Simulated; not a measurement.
# Tb3In3Rh3, PBE: a self-consistent calculation at fixed positions

Program: an electronic-structure code (development build), plane waves with its own PAW datasets. The cell is strained, with displaced atoms. It was generated, and needn't be a real material.

## Input

Lengths are in Å, energies in eV and positions fractional. Keys for the starting density, mixing and convergence are left out.

```yaml
crystal:
  lattice:
    - [3.634488, 6.456726, 0.034119]
    - [-3.674887, 6.480051, -0.007319]
    - [0.021628, 0.008076, 3.8431]
  atoms:
    - { symbol: Tb, position: [0.607585, 0.385638, 0.501042] }
    - { symbol: Tb, position: [0.402877, 0.002227, 0.539787] }
    - { symbol: Tb, position: [0.990704, 0.606089, 0.498202] }
    - { symbol: In, position: [0.239509, 0.753298, 0.008456] }
    - { symbol: In, position: [0.748675, 0.996992, 0.021627] }
    - { symbol: In, position: [0.004262, 0.249383, 0.022487] }
    - { symbol: Rh, position: [0.008595, 0.006263, 0.513089] }
    - { symbol: Rh, position: [0.33583, 0.317928, 0.012716] }
    - { symbol: Rh, position: [0.658466, 0.667731, 0.993097] }
kpoints:
  mp_grid: { grid: [3, 3, 5], shift: [0.0, 0.5, 0.0] }
magnetization:
  spin_polarized: false
scf:
  occupations: { method: methfessel_paxton, width: 0.2856 }
  lower_state_search: "off"
hamiltonian:
  pseudopotentials: { kind: paw }
  xc: pbe
basis:
  ecutwfc: 420
```

## Result

- Free energy: -65822.7287 eV per cell, -7313.6365 eV per atom (its zero depends on the PAW datasets)
- Energy extrapolated to zero smearing: -65822.4648 eV per cell
- Valence electrons: 147
- k-points at the start of the run: 23
- Spin: not polarised

Electrons near each atom are the smooth valence density's integral over a sphere (radii in Å: Tb 1.40, In 1.40, Rh 1.40). The spheres may overlap, only waves up to 11 Å⁻¹ are summed, and the values aren't ionic charges.

| Atom | Electrons |
|---|---|
| Tb 1 | 16.96 |
| Tb 2 | 17.01 |
| Tb 3 | 16.95 |
| In 4 | 11.70 |
| In 5 | 11.71 |
| In 6 | 11.74 |
| Rh 7 | 16.55 |
| Rh 8 | 16.31 |
| Rh 9 | 16.28 |

Long-wave Fourier components of the smooth valence density, as the integral over the cell of the density times exp(-iG·r), in electrons:

| h k l | d, Å | Re | Im |
|---|---|---|---|
| 1 1 0 | 6.468 | -0.63 | -1.04 |
| 0 1 0 | 6.381 | 3.99 | -1.92 |
| 1 0 0 | 6.346 | 1.01 | 0.46 |
| 0 0 1 | 3.843 | -0.79 | 0.91 |
| 1 2 0 | 3.724 | 10.7 | -10.5 |
| 2 1 0 | 3.704 | 11.4 | 9.63 |
| 1 -1 0 | 3.655 | 10.2 | -13.7 |
| 1 1 1 | 3.310 | -4.86 | -1.68 |
| 1 0 1 | 3.305 | -6.87 | -4.20 |
| 0 1 -1 | 3.303 | -4.95 | -2.21 |
| 1 1 -1 | 3.298 | -11.0 | 1.31 |
| 0 1 1 | 3.281 | -8.43 | 3.98 |
| 1 0 -1 | 3.270 | -9.23 | 1.31 |
| 2 2 0 | 3.234 | 13.6 | -1.87 |

This state isn't known to be the ground state. Spin polarisation was switched off, and a magnetic state may lie much lower.
